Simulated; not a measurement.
# Gd2Se4, PBE: a self-consistent calculation at fixed positions

Program: an electronic-structure code (development build), plane waves with its own PAW datasets. The cell is a known structure type with other elements put in, then strained and with its atoms displaced. It was generated, and needn't be a real material.

## Input

Lengths are in Å, energies in eV and positions fractional. Keys for the starting density, mixing and convergence are left out.

```yaml
crystal:
  lattice:
    - [-0.099638, 4.164757, 4.111686]
    - [4.146996, -0.054965, 4.067013]
    - [4.160666, 4.133754, -0.068636]
  atoms:
    - { symbol: Gd, position: [0.985976, 0.968241, 0.025454] }
    - { symbol: Gd, position: [0.254778, 0.210655, 0.253245] }
    - { symbol: Se, position: [0.610536, 0.662585, 0.643983] }
    - { symbol: Se, position: [0.121736, 0.629017, 0.603605] }
    - { symbol: Se, position: [0.617066, 0.626313, 0.103056] }
    - { symbol: Se, position: [0.6528, 0.121266, 0.627397] }
kpoints:
  mp_grid: { grid: [4, 4, 4], shift: [0.0, 0.5, 0.5] }
magnetization:
  spin_polarized: false
scf:
  occupations: { method: fermi_dirac }
  lower_state_search: "off"
hamiltonian:
  pseudopotentials: { kind: paw }
  xc: pbe
basis:
  ecutwfc: 420
```

## Result

- Free energy: -40529.6801 eV per cell, -6754.9467 eV per atom (its zero depends on the PAW datasets)
- Energy extrapolated to zero smearing: -40528.8218 eV per cell
- Valence electrons: 100
- k-points at the start of the run: 32
- Spin: not polarised

Electrons near each atom are the smooth valence density's integral over a sphere (radii in Å: Gd 1.40, Se 1.40). The spheres may overlap, only waves up to 11 Å⁻¹ are summed, and the values aren't ionic charges.

| Atom | Electrons |
|---|---|
| Gd 1 | 15.81 |
| Gd 2 | 15.81 |
| Se 3 | 14.95 |
| Se 4 | 14.91 |
| Se 5 | 14.92 |
| Se 6 | 14.92 |

Long-wave Fourier components of the smooth valence density, as its integral over the cell times exp(-iG·r), in electrons:

| h k l | d, Å | Re | Im |
|---|---|---|---|
| 1 0 0 | 4.879 | -4.86 | 6.64 |
| 0 0 1 | 4.832 | -4.23 | 4.06 |
| 0 1 0 | 4.810 | 1.17 | 10.8 |
| 1 1 1 | 4.727 | -4.12 | -7.36 |
| 0 1 1 | 4.202 | -4.48 | -1.69 |
| 1 0 1 | 4.176 | -7.19 | -0.41 |
| 1 1 0 | 4.122 | 0.52 | 0.93 |
| 1 -1 0 | 2.993 | 20.1 | 1.66 |
| 1 0 -1 | 2.984 | 20.3 | 5.23 |
| 0 1 -1 | 2.943 | 19.6 | 4.66 |
| 1 1 2 | 2.932 | 21.2 | 2.99 |
| 2 1 1 | 2.925 | 19.5 | 3.00 |
| 1 2 1 | 2.903 | 20.1 | 17.4 |
| 1 -1 -1 | 2.560 | 31.1 | 18.2 |

This state isn't known to be the ground state.
